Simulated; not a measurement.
# Nb2F12Li4, r2SCAN: a self-consistent calculation at fixed positions

Program: an electronic-structure code (development build), plane waves with its own PAW datasets. The cell is strained, with displaced atoms. It was generated, and needn't be a real material.

## Input

Lengths are in Å, energies in eV and positions fractional. Keys for the starting density, mixing and convergence are left out.

```yaml
crystal:
  lattice:
    - [2.487466, 4.246933, 0.000557]
    - [-2.673644, 4.355022, 4.616455]
    - [2.699929, -4.369001, 4.643598]
  atoms:
    - { symbol: Nb, position: [0.033764, 0.999361, 0.984263] }
    - { symbol: Nb, position: [0.981724, 0.485489, 0.484456] }
    - { symbol: F, position: [0.290941, 0.962509, 0.274898] }
    - { symbol: F, position: [0.335203, 0.477163, 0.795451] }
    - { symbol: F, position: [0.016696, 0.789038, 0.476402] }
    - { symbol: F, position: [0.969503, 0.282416, 0.986661] }
    - { symbol: F, position: [0.667578, 0.141429, 0.10825] }
    - { symbol: F, position: [0.698033, 0.60364, 0.619625] }
    - { symbol: F, position: [0.001901, 0.726417, 0.024406] }
    - { symbol: F, position: [0.024242, 0.239851, 0.55133] }
    - { symbol: F, position: [0.651604, 0.530914, 0.193191] }
    - { symbol: F, position: [0.683909, 0.021, 0.676957] }
    - { symbol: F, position: [0.328796, 0.369143, 0.400758] }
    - { symbol: F, position: [0.32429, 0.864895, 0.870903] }
    - { symbol: Li, position: [0.364254, 0.414663, 0.089004] }
    - { symbol: Li, position: [0.305661, 0.940662, 0.578897] }
    - { symbol: Li, position: [0.655418, 0.07251, 0.410498] }
    - { symbol: Li, position: [0.604781, 0.584387, 0.866811] }
kpoints:
  mp_grid: { grid: [4, 3, 3], shift: [0.5, 0.0, 0.5] }
magnetization:
  spin_polarized: false
scf:
  occupations: { method: fermi_dirac }
  lower_state_search: "off"
hamiltonian:
  pseudopotentials: { kind: paw }
  xc: r2scan
basis:
  ecutwfc: 500
```

## Result

- Free energy: -19684.8313 eV per cell, -1093.6017 eV per atom (its zero depends on the PAW datasets)
- Energy extrapolated to zero smearing: -19684.6342 eV per cell
- Valence electrons: 122
- k-points at the start of the run: 18
- Spin: not polarised

Electrons near each atom are the smooth valence density's integral over a sphere (radii in Å: Nb 1.40, F 0.96, Li 1.40). The spheres may overlap, only waves up to 11 Å⁻¹ are summed, and the values aren't ionic charges.

| Atom | Electrons |
|---|---|
| Nb 1 | 12.07 |
| Nb 2 | 12.36 |
| F 3 | 6.78 |
| F 4 | 6.77 |
| F 5 | 6.75 |
| F 6 | 6.80 |
| F 7 | 6.75 |
| F 8 | 6.82 |
| F 9 | 6.75 |
| F 10 | 6.91 |
| F 11 | 6.76 |
| F 12 | 6.75 |
| F 13 | 6.81 |
| F 14 | 6.86 |
| Li 15 | 3.58 |
| Li 16 | 3.21 |
| Li 17 | 3.21 |
| Li 18 | 4.19 |

Long-wave Fourier components of the smooth valence density, as its integral over the cell times exp(-iG·r), in electrons:

| h k l | d, Å | Re | Im |
|---|---|---|---|
| 0 0 1 | 6.491 | -0.41 | 1.88 |
| 0 1 0 | 6.450 | -1.28 | -1.15 |
| 0 1 1 | 4.630 | 7.59 | 1.42 |
| 0 1 -1 | 4.523 | 18.7 | 1.20 |
| 1 1 0 | 4.346 | 5.40 | -3.70 |
| 1 0 -1 | 4.346 | -1.35 | -1.43 |
| 1 0 0 | 4.345 | 15.3 | -2.13 |
| 1 1 -1 | 4.301 | 22.8 | -1.87 |
| 0 0 2 | 3.245 | 22.5 | -3.14 |
| 0 2 0 | 3.225 | 17.8 | 4.51 |
| 1 1 1 | 3.173 | 21.7 | -1.21 |
| 1 -1 -1 | 3.163 | 16.9 | -2.57 |
| 1 0 -2 | 3.156 | 13.5 | -0.13 |
| 1 0 1 | 3.155 | -2.13 | -0.52 |

This state isn't known to be the ground state.
